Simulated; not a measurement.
# H6Cs2Be2, r2SCAN: a self-consistent calculation at fixed positions

Program: an electronic-structure code (development build), plane waves with its own PAW datasets. The cell is strained, with displaced atoms. It was generated, and needn't be a real material.

## Input

Lengths are in Å, energies in eV and positions fractional. Keys for the starting density, mixing and convergence are left out.

```yaml
crystal:
  lattice:
    - [5.01092, 0.125347, 0.058473]
    - [0.14598, 5.695169, 0.044748]
    - [-2.29392, -0.003267, 7.34669]
  atoms:
    - { symbol: H, position: [0.87875, 0.234824, 0.635787] }
    - { symbol: H, position: [0.075253, 0.753368, 0.3448] }
    - { symbol: Cs, position: [0.195324, 0.75807, 0.784519] }
    - { symbol: Cs, position: [0.829163, 0.264991, 0.237002] }
    - { symbol: H, position: [0.713337, 0.463233, 0.833895] }
    - { symbol: H, position: [0.293794, 0.96588, 0.166138] }
    - { symbol: H, position: [0.301902, 0.548067, 0.174541] }
    - { symbol: H, position: [0.700634, 0.049885, 0.840093] }
    - { symbol: Be, position: [0.751262, 0.255237, 0.769706] }
    - { symbol: Be, position: [0.229458, 0.732354, 0.247526] }
kpoints:
  mp_grid: { grid: [4, 3, 3], shift: [0.0, 0.0, 0.5] }
magnetization:
  spin_polarized: false
scf:
  occupations: { method: fermi_dirac }
  lower_state_search: "off"
hamiltonian:
  pseudopotentials: { kind: paw }
  xc: r2scan
basis:
  ecutwfc: 500
```

## Result

- Free energy: -11655.3652 eV per cell, -1165.5365 eV per atom (its zero depends on the PAW datasets)
- Energy extrapolated to zero smearing: -11655.3652 eV per cell
- Valence electrons: 28
- k-points at the start of the run: 19
- Spin: not polarised

Electrons near each atom are the smooth valence density's integral over a sphere (radii in Å: H 0.66, Cs 1.40, Be 1.31). The spheres may overlap, only waves up to 11 Å⁻¹ are summed, and the values aren't ionic charges.

| Atom | Electrons |
|---|---|
| H 1 | 0.72 |
| H 2 | 0.78 |
| Cs 3 | 6.69 |
| Cs 4 | 6.69 |
| H 5 | 0.75 |
| H 6 | 0.66 |
| H 7 | 0.76 |
| H 8 | 0.73 |
| Be 9 | 2.46 |
| Be 10 | 2.47 |

Long-wave Fourier components of the smooth valence density, as its integral over the cell times exp(-iG·r), in electrons:

| h k l | d, Å | Re | Im |
|---|---|---|---|
| 0 0 1 | 7.372 | 3.23 | -0.31 |
| 0 1 0 | 5.689 | -0.31 | -0.04 |
| 1 0 0 | 4.795 | 5.28 | -0.05 |
| 1 0 -1 | 4.681 | -4.35 | 0.34 |
| 0 1 1 | 4.536 | -5.90 | 1.52 |
| 0 1 -1 | 4.473 | 5.83 | -0.20 |
| 1 1 0 | 3.766 | 11.6 | -0.85 |
| 1 1 -1 | 3.692 | 3.37 | -0.63 |
| 0 0 2 | 3.686 | -12.1 | 1.28 |
| 1 0 1 | 3.578 | 0.63 | -1.37 |
| 1 -1 0 | 3.575 | -11.1 | -0.18 |
| 1 -1 -1 | 3.542 | -3.20 | -0.10 |
| 1 0 -2 | 3.438 | -2.85 | -0.18 |
| 0 1 2 | 3.114 | -2.13 | -0.02 |

This state isn't known to be the ground state.
